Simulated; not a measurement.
# Ga3TeS6, PBE: a self-consistent calculation at fixed positions

Program: an electronic-structure code (development build), plane waves with its own PAW datasets. The cell is a crystal's, with a point defect. It was generated, and needn't be a real material.

## Input

Lengths are in Å, energies in eV and positions fractional. Keys for the starting density, mixing and convergence are left out.

```yaml
crystal:
  lattice:
    - [0.007343, 6.489786, 0.096839]
    - [5.658388, -3.238516, -0.063134]
    - [3.720873, -0.086797, -6.297833]
  atoms:
    - { symbol: Ga, position: [0.441721, 0.085365, 0.877795] }
    - { symbol: Te, position: [0.637058, 0.075046, 0.365991] }
    - { symbol: Ga, position: [0.143562, 0.404045, 0.886784] }
    - { symbol: Ga, position: [0.260797, 0.397381, 0.38283] }
    - { symbol: S, position: [0.069782, 0.980673, 0.019188] }
    - { symbol: S, position: [0.899544, 0.975474, 0.527498] }
    - { symbol: S, position: [0.25049, 0.670484, 0.509835] }
    - { symbol: S, position: [0.438237, 0.695144, 0.990159] }
    - { symbol: S, position: [0.757175, 0.363958, 0.987757] }
    - { symbol: S, position: [0.595338, 0.348378, 0.485195] }
kpoints:
  mp_grid: { grid: [4, 4, 3], shift: [0.5, 0.0, 0.5] }
magnetization:
  spin_polarized: false
scf:
  occupations: { method: fermi_dirac }
hamiltonian:
  pseudopotentials: { kind: paw }
  xc: pbe
basis:
  ecutwfc: 420
```

## Result

- Free energy: -23742.2211 eV per cell, -2374.2221 eV per atom (its zero depends on the PAW datasets)
- Energy extrapolated to zero smearing: -23742.1568 eV per cell
- Valence electrons: 91
- k-points at the start of the run: 24
- Spin: not polarised

Electrons near each atom are the smooth valence density's integral over a sphere (radii in Å: Ga 1.40, Te 1.40, S 1.32). The spheres may overlap, only waves up to 11 Å⁻¹ are summed, and the values aren't ionic charges.

| Atom | Electrons |
|---|---|
| Ga 1 | 12.16 |
| Te 2 | 14.42 |
| Ga 3 | 12.13 |
| Ga 4 | 12.07 |
| S 5 | 5.30 |
| S 6 | 5.42 |
| S 7 | 5.47 |
| S 8 | 5.35 |
| S 9 | 5.40 |
| S 10 | 5.35 |

Long-wave Fourier components of the smooth valence density, as its integral over the cell times exp(-iG·r), in electrons:

| h k l | d, Å | Re | Im |
|---|---|---|---|
| 0 0 1 | 6.286 | -0.48 | -1.53 |
| 1 0 0 | 5.441 | -12.6 | -12.5 |
| 0 1 1 | 5.414 | -2.16 | -1.57 |
| 1 -1 0 | 5.357 | -12.0 | 14.7 |
| 1 -1 -1 | 4.879 | -9.67 | -6.00 |
| 0 1 0 | 4.867 | 2.60 | -21.7 |
| 1 0 1 | 4.777 | 11.6 | -3.17 |
| 1 0 -1 | 3.667 | -3.31 | -9.85 |
| 0 1 2 | 3.612 | 19.1 | 0.26 |
| 1 -1 1 | 3.574 | 2.90 | -8.45 |
| 1 1 1 | 3.265 | 0.80 | -25.8 |
| 1 -2 -1 | 3.260 | -0.19 | -28.6 |
| 2 -1 0 | 3.244 | 28.6 | -0.63 |
| 1 -1 -2 | 3.166 | 13.0 | 11.4 |

This state isn't known to be the ground state.
